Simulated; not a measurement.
# AgMg2La, BLYP: a self-consistent calculation at fixed positions

Program: an electronic-structure code (development build), plane waves with its own PAW datasets. The cell is a known structure type with other elements put in, at an estimated volume, with no exact symmetry. It was generated, and needn't be a real material.

## Input

Lengths are in Å, energies in eV and positions fractional. Keys for the starting density, mixing and convergence are left out.

```yaml
crystal:
  lattice:
    - [0.10649265, 3.67681411, 3.66161191]
    - [3.66346804, 0.14135777, 3.62674678]
    - [3.74560225, 3.72408219, 0.05922356]
  atoms:
    - { symbol: Ag, position: [0.010105, 0.984602, 0.997696] }
    - { symbol: Mg, position: [0.252205, 0.267034, 0.23668] }
    - { symbol: Mg, position: [0.75732, 0.753407, 0.743889] }
    - { symbol: La, position: [0.48677, 0.508076, 0.495278] }
kpoints:
  mp_grid: { grid: [4, 5, 4], shift: [0.0, 0.0, 0.0] }
magnetization:
  spin_polarized: false
scf:
  occupations: { method: fermi_dirac, width: 0.0706 }
  lower_state_search: "off"
hamiltonian:
  pseudopotentials: { kind: paw }
  xc: blyp
basis:
  ecutwfc: 420
```

## Result

- Free energy: -17728.7381 eV per cell, -4432.1845 eV per atom (its zero depends on the PAW datasets)
- Energy extrapolated to zero smearing: -17728.7236 eV per cell
- Valence electrons: 50
- k-points at the start of the run: 42
- Spin: not polarised

Electrons near each atom are the smooth valence density's integral over a sphere (radii in Å: Ag 1.40, Mg 1.40, La 1.40). The spheres may overlap, only waves up to 11 Å⁻¹ are summed, and the values aren't ionic charges.

| Atom | Electrons |
|---|---|
| Ag 1 | 18.03 |
| Mg 2 | 8.98 |
| Mg 3 | 8.97 |
| La 4 | 8.34 |

Long-wave Fourier components of the smooth valence density, as its integral over the cell times exp(-iG·r), in electrons:

| h k l | d, Å | Re | Im |
|---|---|---|---|
| 1 1 1 | 4.311 | 9.10 | 0.33 |
| 0 0 1 | 4.218 | 9.43 | 0.06 |
| 1 0 0 | 4.147 | 9.33 | -1.50 |
| 0 1 0 | 4.093 | 8.33 | 1.83 |
| 0 1 1 | 3.648 | 4.13 | 1.53 |
| 1 0 1 | 3.625 | 4.13 | -0.58 |
| 1 1 0 | 3.614 | 4.20 | 2.09 |
| 1 1 2 | 2.640 | 27.7 | 1.36 |
| 2 1 1 | 2.593 | 27.3 | -0.58 |
| 1 2 1 | 2.575 | 27.0 | 0.35 |
| 1 0 -1 | 2.560 | 27.0 | -1.90 |
| 0 1 -1 | 2.527 | 26.6 | -0.95 |
| 1 -1 0 | 2.507 | 26.4 | -0.92 |
| 1 2 2 | 2.237 | 7.02 | 1.44 |

This state isn't known to be the ground state.
